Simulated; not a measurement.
# Ru2Gd2Si2, a composed functional: a self-consistent calculation at fixed positions

Program: an electronic-structure code (development build), plane waves with its own PAW datasets. The cell is a known structure type with other elements put in, at an estimated volume. It was generated, and needn't be a real material.

## Input

Lengths are in Å, energies in eV and positions fractional. Keys for the starting density, mixing and convergence are left out.

```yaml
crystal:
  lattice:
    - [4.10307373, 0.0, 0.0]
    - [0.0, 4.10307373, 0.0]
    - [0.0, 0.0, 6.73971538]
  atoms:
    - { symbol: Ru, position: [0.75, 0.25, 0.0], spin: 2.0 }
    - { symbol: Ru, position: [0.25, 0.75, 0.0], spin: 2.0 }
    - { symbol: Gd, position: [0.25, 0.25, 0.676], spin: 7.0 }
    - { symbol: Gd, position: [0.75, 0.75, 0.324], spin: 7.0 }
    - { symbol: Si, position: [0.25, 0.25, 0.173] }
    - { symbol: Si, position: [0.75, 0.75, 0.827] }
kpoints:
  mp_grid: { grid: [3, 3, 2], shift: [0, 0, 0] }
magnetization:
  spin_polarized: true
scf:
  occupations: { method: fermi_dirac }
hamiltonian:
  pseudopotentials: { kind: paw }
  xc: { preset: r2scan0, exx: 0.101 }
basis:
  ecutwfc: 500
```

## Result

The hybrid ran on the mesh above. Its free energy and density were then corrected to a 5×5×3 mesh, by adding the change that an r2SCAN run showed between the two meshes.

- Free energy: -31754.1949 eV per cell, -5292.3658 eV per atom (its zero depends on the PAW datasets)
- Valence electrons: 76
- k-points at the start of the run: 6
- Spin: collinear
- Total spin moment of the cell: about 15.5 μB

Electrons near each atom are the smooth valence density's integral over a sphere (radii in Å: Ru 1.40, Gd 1.40, Si 1.40). The spheres may overlap, only waves up to 11 Å⁻¹ are summed, and the values aren't ionic charges. The spin moments are the program's own, from other spheres that don't overlap.

| Atom | Electrons | Spin moment, μB |
|---|---|---|
| Ru 1 | 15.69 | 0.02 |
| Ru 2 | 15.69 | 0.02 |
| Gd 3 | 15.72 | 7.32 |
| Gd 4 | 15.72 | 7.32 |
| Si 5 | 4.01 | -0.02 |
| Si 6 | 4.01 | -0.02 |

Long-wave Fourier components of the smooth valence density, as its integral over the cell times exp(-iG·r), in electrons:

| h k l | d, Å | Re | Im |
|---|---|---|---|
| 0 0 1 | 6.740 | 17.7 | 0.00 |
| 0 1 1 | 3.505 | 18.1 | 0.00 |
| 0 1 -1 | 3.505 | -18.1 | 0.00 |
| 1 0 1 | 3.505 | 18.1 | 0.00 |
| 1 0 -1 | 3.505 | -18.1 | 0.00 |
| 0 0 2 | 3.370 | 5.92 | 0.00 |
| 1 1 0 | 2.901 | -3.28 | 0.00 |
| 1 -1 0 | 2.901 | 3.28 | 0.00 |
| 1 1 1 | 2.665 | 24.9 | 0.00 |
| 1 1 -1 | 2.665 | 24.9 | 0.00 |
| 1 -1 1 | 2.665 | -24.9 | 0.00 |
| 1 -1 -1 | 2.665 | -24.9 | 0.00 |
| 0 1 2 | 2.604 | -15.5 | 0.00 |
| 0 1 -2 | 2.604 | 15.5 | 0.00 |

This state isn't known to be the ground state.
